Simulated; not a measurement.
# Mg2Te2, PBE: a self-consistent calculation at fixed positions

Program: an electronic-structure code (development build), plane waves with its own PAW datasets. The cell matches entry 1538744 of the Crystallography Open Database, at 0.977 times its volume per atom.

## Input

Lengths are in Å, energies in eV and positions fractional. Keys for the starting density, mixing and convergence are left out.

```yaml
crystal:
  lattice:
    - [4.504711, 0.0, 0.0]
    - [-2.252356, 3.901199, 0.0]
    - [0.0, 0.0, 7.33752]
  atoms:
    - { symbol: Mg, position: [0.3333, 0.6667, 0.0] }
    - { symbol: Mg, position: [0.6666, 0.3333, 0.5] }
    - { symbol: Te, position: [0.3333, 0.6667, 0.37] }
    - { symbol: Te, position: [0.6666, 0.3333, 0.87] }
kpoints:
  mp_grid: { grid: [5, 5, 3], shift: [0.0, 0.0, 0.5] }
magnetization:
  spin_polarized: false
scf:
  occupations: { method: fermi_dirac }
  lower_state_search: "off"
hamiltonian:
  pseudopotentials: { kind: paw }
  xc: pbe
basis:
  ecutwfc: 420
```

## Result

- Free energy: -17810.9659 eV per cell, -4452.7415 eV per atom (its zero depends on the PAW datasets)
- Energy extrapolated to zero smearing: -17810.9659 eV per cell
- Valence electrons: 52
- k-points at the start of the run: 18
- Spin: not polarised

Electrons near each atom are the smooth valence density's integral over a sphere (radii in Å: Mg 1.40, Te 1.40). The spheres may overlap, only waves up to 11 Å⁻¹ are summed, and the values aren't ionic charges.

| Atom | Electrons |
|---|---|
| Mg 1 | 8.95 |
| Mg 2 | 8.95 |
| Te 3 | 14.28 |
| Te 4 | 14.28 |

Long-wave Fourier components of the smooth valence density, as its integral over the cell times exp(-iG·r), in electrons:

| h k l | d, Å | Re | Im |
|---|---|---|---|
| 0 1 0 | 3.901 | -19.3 | 0.00 |
| 1 -1 0 | 3.901 | -19.3 | -0.01 |
| 1 0 0 | 3.901 | -19.3 | -0.01 |
| 0 0 2 | 3.669 | 13.9 | 22.1 |
| 0 1 1 | 3.445 | 13.3 | 0.41 |
| 0 1 -1 | 3.445 | -13.3 | 0.41 |
| 1 -1 1 | 3.445 | 13.3 | 0.42 |
| 1 -1 -1 | 3.445 | -13.3 | 0.41 |
| 1 0 1 | 3.445 | -13.3 | -0.42 |
| 1 0 -1 | 3.445 | 13.3 | -0.41 |
| 0 1 2 | 2.673 | -6.21 | -8.38 |
| 0 1 -2 | 2.673 | -6.21 | 8.38 |
| 1 0 2 | 2.673 | -6.21 | -8.38 |
| 1 0 -2 | 2.673 | -6.21 | 8.38 |

This state isn't known to be the ground state.
